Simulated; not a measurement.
# Rb2La4, r2SCAN: a self-consistent calculation at fixed positions

Program: an electronic-structure code (development build), plane waves with its own PAW datasets. The cell is a known structure type with other elements put in, at an estimated volume. It was generated, and needn't be a real material.

## Input

Lengths are in Å, energies in eV and positions fractional. Keys for the starting density, mixing and convergence are left out.

```yaml
crystal:
  lattice:
    - [0.0, 0.0, 6.784167]
    - [4.192912, -4.192912, 3.392083]
    - [4.192912, 4.192912, -3.392083]
  atoms:
    - { symbol: Rb, position: [0.25, 0.0, 0.0] }
    - { symbol: Rb, position: [0.75, 0.0, 0.0] }
    - { symbol: La, position: [0.66, 0.5, 0.82] }
    - { symbol: La, position: [0.16, 0.18, 0.5] }
    - { symbol: La, position: [0.34, 0.5, 0.18] }
    - { symbol: La, position: [0.84, 0.82, 0.5] }
kpoints:
  mp_grid: { grid: [4, 3, 3], shift: [0.0, 0.0, 0.0] }
magnetization:
  spin_polarized: false
scf:
  occupations: { method: gaussian, width: 0.2253 }
  lower_state_search: "off"
hamiltonian:
  pseudopotentials: { kind: paw }
  xc: r2scan
basis:
  ecutwfc: 500
```

## Result

- Free energy: -31610.1262 eV per cell, -5268.3544 eV per atom (its zero depends on the PAW datasets)
- Energy extrapolated to zero smearing: -31610.0174 eV per cell
- Valence electrons: 62
- k-points at the start of the run: 14
- Spin: not polarised

Electrons near each atom are the smooth valence density's integral over a sphere (radii in Å: Rb 1.40, La 1.40). The spheres may overlap, only waves up to 11 Å⁻¹ are summed, and the values aren't ionic charges.

| Atom | Electrons |
|---|---|
| Rb 1 | 7.59 |
| Rb 2 | 7.59 |
| La 3 | 8.16 |
| La 4 | 8.16 |
| La 5 | 8.16 |
| La 6 | 8.16 |

Long-wave Fourier components of the smooth valence density, as its integral over the cell times exp(-iG·r), in electrons:

| h k l | d, Å | Re | Im |
|---|---|---|---|
| 0 0 1 | 5.930 | 4.53 | 0.00 |
| 0 1 0 | 5.930 | 4.53 | 0.00 |
| 0 1 -1 | 4.193 | 0.81 | 0.00 |
| 0 1 1 | 4.193 | 0.80 | 0.00 |
| 2 1 -1 | 3.392 | 9.47 | 0.00 |
| 1 1 -2 | 3.282 | -13.6 | 0.00 |
| 1 0 1 | 3.282 | -13.5 | 0.00 |
| 1 0 -2 | 3.282 | 13.6 | 0.00 |
| 1 2 -1 | 3.282 | 13.6 | 0.00 |
| 1 1 1 | 3.282 | 13.6 | 0.00 |
| 1 2 0 | 3.282 | -13.6 | 0.00 |
| 1 -1 0 | 3.282 | 13.5 | 0.00 |
| 1 -1 -1 | 3.282 | -13.6 | 0.00 |
| 0 0 2 | 2.965 | 10.7 | 0.00 |

This state isn't known to be the ground state.
